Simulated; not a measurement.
# Pb2CoTeO6, a composed functional: a self-consistent calculation at fixed positions

Program: an electronic-structure code (development build), plane waves with its own PAW datasets. The cell is a slab in vacuum. It was generated, and needn't be a real material.

## Input

Lengths are in Å, energies in eV and positions fractional. Keys for the starting density, mixing and convergence are left out.

```yaml
crystal:
  lattice:
    - [9.741201, 0.0, 0.0]
    - [1.589943, 5.319293, 0.0]
    - [0.0, 0.0, 15.364671]
  atoms:
    - { symbol: Pb, position: [0.061757, 0.626175, 0.060956] }
    - { symbol: Pb, position: [0.346032, 0.023963, 0.130538] }
    - { symbol: Co, position: [0.729254, 0.835102, 0.09014] }
    - { symbol: Te, position: [0.440412, 0.466882, 0.02005] }
    - { symbol: O, position: [0.067061, 0.16052, 0.061599] }
    - { symbol: O, position: [0.839132, 0.507987, 0.140542] }
    - { symbol: O, position: [0.353958, 0.508664, 0.126732] }
    - { symbol: O, position: [0.590776, 0.14754, 0.049537] }
    - { symbol: O, position: [0.861544, 0.022248, 0.13879] }
    - { symbol: O, position: [0.570014, 0.638127, 0.058716] }
kpoints:
  mp_grid: { grid: [2, 4, 1], shift: [0.0, 0.5, 0.0] }
magnetization:
  spin_polarized: false
scf:
  occupations: { method: cold, width: 0.1015 }
  lower_state_search: "off"
hamiltonian:
  pseudopotentials: { kind: paw }
  xc: { exchange: b88, correlation: pbe }
basis:
  ecutwfc: 420
```

## Result

- Free energy: -39432.3789 eV per cell, -3943.2379 eV per atom (its zero depends on the PAW datasets)
- Energy extrapolated to zero smearing: -39432.3681 eV per cell
- Valence electrons: 97
- k-points at the start of the run: 4
- Spin: not polarised

Electrons near each atom are the smooth valence density's integral over a sphere (radii in Å: Pb 1.40, Co 1.39, Te 1.40, O 0.95). The spheres may overlap, only waves up to 11 Å⁻¹ are summed, and the values aren't ionic charges.

| Atom | Electrons |
|---|---|
| Pb 1 | 11.72 |
| Pb 2 | 11.73 |
| Co 3 | 16.44 |
| Te 4 | 14.72 |
| O 5 | 5.30 |
| O 6 | 5.30 |
| O 7 | 5.68 |
| O 8 | 5.59 |
| O 9 | 5.28 |
| O 10 | 5.63 |

Long-wave Fourier components of the smooth valence density, as its integral over the cell times exp(-iG·r), in electrons:

| h k l | d, Å | Re | Im |
|---|---|---|---|
| 0 0 1 | 15.365 | 79.9 | -45.7 |
| 1 0 0 | 9.333 | -12.6 | 3.76 |
| 1 0 1 | 7.977 | -8.16 | 5.05 |
| 1 0 -1 | 7.977 | -15.5 | 0.60 |
| 0 0 2 | 7.682 | 39.6 | -67.6 |
| 1 0 2 | 5.931 | -3.47 | 3.71 |
| 1 0 -2 | 5.931 | -16.3 | -3.37 |
| 1 1 0 | 5.324 | -8.19 | 13.0 |
| 0 1 0 | 5.319 | -4.62 | 11.1 |
| 0 0 3 | 5.122 | 0.36 | -59.7 |
| 1 1 1 | 5.030 | -2.93 | 21.9 |
| 1 1 -1 | 5.030 | -7.04 | 4.33 |
| 0 1 1 | 5.027 | -0.33 | 5.15 |
| 0 1 -1 | 5.027 | -13.1 | 13.5 |

This state isn't known to be the ground state.
